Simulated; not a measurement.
# Sn6Hf10, r2SCAN: a self-consistent calculation at fixed positions

Program: an electronic-structure code (development build), plane waves with its own PAW datasets. The cell is strained, with displaced atoms. It was generated, and needn't be a real material.

## Input

Lengths are in Å, energies in eV and positions fractional. Keys for the starting density, mixing and convergence are left out.

```yaml
crystal:
  lattice:
    - [8.607172, 0.213348, -0.110803]
    - [-4.118821, 7.377048, 0.174934]
    - [-0.075893, 0.094538, 5.939131]
  atoms:
    - { symbol: Sn, position: [0.614773, 0.005484, 0.245794] }
    - { symbol: Sn, position: [0.61372, 0.606402, 0.752963] }
    - { symbol: Sn, position: [0.999444, 0.610771, 0.247475] }
    - { symbol: Sn, position: [0.374616, 0.99767, 0.745472] }
    - { symbol: Sn, position: [0.389034, 0.387547, 0.252554] }
    - { symbol: Sn, position: [0.000458, 0.37648, 0.751748] }
    - { symbol: Hf, position: [0.333835, 0.670092, 0.990762] }
    - { symbol: Hf, position: [0.669852, 0.340743, 0.501652] }
    - { symbol: Hf, position: [0.669369, 0.336591, 0.988682] }
    - { symbol: Hf, position: [0.336958, 0.666747, 0.5015] }
    - { symbol: Hf, position: [0.240074, 0.00084, 0.25152] }
    - { symbol: Hf, position: [0.244639, 0.243047, 0.745853] }
    - { symbol: Hf, position: [0.001279, 0.240965, 0.251016] }
    - { symbol: Hf, position: [0.764858, 0.998656, 0.750636] }
    - { symbol: Hf, position: [0.756303, 0.75537, 0.256147] }
    - { symbol: Hf, position: [0.00016, 0.752397, 0.756431] }
kpoints:
  mp_grid: { grid: [3, 3, 3], shift: [0.5, 0.5, 0.0] }
magnetization:
  spin_polarized: false
scf:
  occupations: { method: fermi_dirac }
  lower_state_search: "off"
hamiltonian:
  pseudopotentials: { kind: paw }
  xc: r2scan
basis:
  ecutwfc: 500
```

## Result

- Free energy: -193567.6739 eV per cell, -12097.9796 eV per atom (its zero depends on the PAW datasets)
- Energy extrapolated to zero smearing: -193567.4638 eV per cell
- Valence electrons: 344
- k-points at the start of the run: 14
- Spin: not polarised

Electrons near each atom are the smooth valence density's integral over a sphere (radii in Å: Sn 1.40, Hf 1.40). The spheres may overlap, only waves up to 11 Å⁻¹ are summed, and the values aren't ionic charges.

| Atom | Electrons |
|---|---|
| Sn 1 | 12.44 |
| Sn 2 | 12.50 |
| Sn 3 | 12.46 |
| Sn 4 | 12.48 |
| Sn 5 | 12.47 |
| Sn 6 | 12.48 |
| Hf 7 | 23.92 |
| Hf 8 | 23.94 |
| Hf 9 | 23.95 |
| Hf 10 | 23.91 |
| Hf 11 | 23.71 |
| Hf 12 | 23.77 |
| Hf 13 | 23.70 |
| Hf 14 | 23.70 |
| Hf 15 | 23.73 |
| Hf 16 | 23.71 |

Long-wave Fourier components of the smooth valence density, as its integral over the cell times exp(-iG·r), in electrons:

| h k l | d, Å | Re | Im |
|---|---|---|---|
| 1 0 0 | 7.619 | -6.71 | 0.04 |
| 0 1 0 | 7.474 | -10.4 | -0.16 |
| 1 -1 0 | 7.296 | -5.55 | -1.59 |
| 0 0 1 | 5.935 | -0.61 | 3.44 |
| 0 1 1 | 4.724 | 0.70 | -1.05 |
| 1 0 -1 | 4.698 | 0.78 | 0.86 |
| 1 -1 -1 | 4.694 | -3.47 | 0.24 |
| 1 0 1 | 4.666 | 1.83 | -0.03 |
| 0 1 -1 | 4.575 | 0.28 | 2.90 |
| 1 -1 1 | 4.519 | -2.01 | -1.28 |
| 1 1 0 | 4.408 | 19.8 | -4.29 |
| 2 -1 0 | 4.298 | 16.6 | 1.81 |
| 1 -2 0 | 4.220 | 17.3 | 4.02 |
| 2 0 0 | 3.809 | -55.4 | 2.38 |

This state isn't known to be the ground state.
